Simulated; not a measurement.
# LiF7Bi2, a composed functional: a self-consistent calculation at fixed positions

Program: an electronic-structure code (development build), plane waves with its own PAW datasets. The system is an isolated atom, molecule or cluster in a periodic box.

## Input

Lengths are in Å, energies in eV and positions fractional. Keys for the starting density, mixing and convergence are left out.

```yaml
crystal:
  lattice:
    - [17.282495, 0.0, 0.0]
    - [0.0, 17.282495, 0.0]
    - [0.0, 0.0, 17.282495]
  atoms:
    - { symbol: Li, position: [0.5, 0.5, 0.5] }
    - { symbol: F, position: [0.553045, 0.598937853, 0.566561258] }
    - { symbol: Bi, position: [0.5, 0.664212217, 0.62800242] }
    - { symbol: F, position: [0.416948311, 0.650910991, 0.566561258] }
    - { symbol: F, position: [0.469993311, 0.585636759, 0.689443582] }
    - { symbol: F, position: [0.530006689, 0.742787675, 0.566561258] }
    - { symbol: F, position: [0.583051689, 0.677513443, 0.689443582] }
    - { symbol: F, position: [0.446955, 0.729486581, 0.689443582] }
    - { symbol: F, position: [0.446955, 0.401062147, 0.433438742] }
    - { symbol: Bi, position: [0.5, 0.335787783, 0.37199758] }
kpoints:
  mp_grid: { grid: [1, 1, 1], shift: [0, 0, 0] }
magnetization:
  spin_polarized: false
scf:
  occupations: { method: fermi_dirac }
hamiltonian:
  pseudopotentials: { kind: paw }
  xc: { exchange: pbe, correlation: pbe, exx: { coeff: 0.234 } }
basis:
  ecutwfc: 420
```

## Result

- Free energy: -30647.2709 eV per cell, -3064.7271 eV per atom (its zero depends on the PAW datasets)
- Valence electrons: 82
- k-points at the start of the run: 1
- Spin: not polarised

Electrons near each atom are the smooth valence density's integral over a sphere (radii in Å: Li 1.40, F 0.96, Bi 1.40). The spheres may overlap, only waves up to 11 Å⁻¹ are summed, and the values aren't ionic charges.

| Atom | Electrons |
|---|---|
| Li 1 | 2.18 |
| F 2 | 6.90 |
| Bi 3 | 15.47 |
| F 4 | 6.88 |
| F 5 | 6.88 |
| F 6 | 6.88 |
| F 7 | 6.88 |
| F 8 | 6.88 |
| F 9 | 6.87 |
| Bi 10 | 13.12 |

Long-wave Fourier components of the smooth valence density, as its integral over the cell times exp(-iG·r), in electrons:

| h k l | d, Å | Re | Im |
|---|---|---|---|
| 0 0 1 | 17.282 | -56.2 | 25.6 |
| 0 1 0 | 17.282 | -43.3 | 30.0 |
| 1 0 0 | 17.282 | -77.4 | -2.31 |
| 0 1 1 | 12.221 | -11.0 | -29.1 |
| 0 1 -1 | 12.221 | 72.2 | -6.81 |
| 1 0 1 | 12.221 | 52.2 | -21.6 |
| 1 0 -1 | 12.221 | 54.0 | 25.6 |
| 1 1 0 | 12.221 | 39.5 | -25.8 |
| 1 -1 0 | 12.221 | 42.2 | 29.4 |
| 1 1 1 | 9.978 | 12.3 | 25.6 |
| 1 1 -1 | 9.978 | -67.8 | 4.03 |
| 1 -1 1 | 9.978 | -68.4 | -8.39 |
| 1 -1 -1 | 9.978 | 8.53 | -28.1 |
| 0 0 2 | 8.641 | 4.74 | -24.4 |

This state isn't known to be the ground state.
